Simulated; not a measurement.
# Ca, r2SCAN: a self-consistent calculation at fixed positions

Program: an electronic-structure code (development build), plane waves with its own PAW datasets. The cell is a known structure type with other elements put in, at an estimated volume. It was generated, and needn't be a real material.

## Input

Lengths are in Å, energies in eV and positions fractional. Keys for the starting density, mixing and convergence are left out.

```yaml
crystal:
  lattice:
    - [0.0, 2.36933, 2.36933]
    - [2.36933, 0.0, 2.36933]
    - [2.36933, 2.36933, 0.0]
  atoms:
    - { symbol: Ca, position: [0.0, 0.0, 0.0] }
kpoints:
  mp_grid: { grid: [7, 7, 7], shift: [0.0, 0.0, 0.0] }
magnetization:
  spin_polarized: false
scf:
  occupations: { method: gaussian, width: 0.0784 }
  lower_state_search: "off"
hamiltonian:
  pseudopotentials: { kind: paw }
  xc: r2scan
basis:
  ecutwfc: 500
```

## Result

- Free energy: -1821.0311 eV per cell, -1821.0311 eV per atom (its zero depends on the PAW datasets)
- Energy extrapolated to zero smearing: -1821.0311 eV per cell
- Valence electrons: 10
- k-points at the start of the run: 20
- Spin: not polarised

Electrons near each atom are the smooth valence density's integral over a sphere (radii in Å: Ca 1.40). The spheres may overlap, only waves up to 11 Å⁻¹ are summed, and the values aren't ionic charges.

| Atom | Electrons |
|---|---|
| Ca 1 | 8.59 |

Long-wave Fourier components of the smooth valence density, as its integral over the cell times exp(-iG·r), in electrons:

| h k l | d, Å | Re | Im |
|---|---|---|---|
| 0 0 1 | 2.736 | 5.08 | 0.00 |
| 0 1 0 | 2.736 | 5.08 | 0.00 |
| 1 0 0 | 2.736 | 5.08 | 0.00 |
| 1 1 1 | 2.736 | 5.08 | 0.00 |
| 0 1 1 | 2.369 | 4.57 | 0.00 |
| 1 0 1 | 2.369 | 4.57 | 0.00 |
| 1 1 0 | 2.369 | 4.57 | 0.00 |
| 0 1 -1 | 1.675 | 2.62 | 0.00 |
| 1 0 -1 | 1.675 | 2.62 | 0.00 |
| 1 1 2 | 1.675 | 2.62 | 0.00 |
| 1 2 1 | 1.675 | 2.62 | 0.00 |
| 1 -1 0 | 1.675 | 2.62 | 0.00 |
| 2 1 1 | 1.675 | 2.62 | 0.00 |
| 0 1 2 | 1.429 | 1.74 | 0.00 |

This state isn't known to be the ground state.
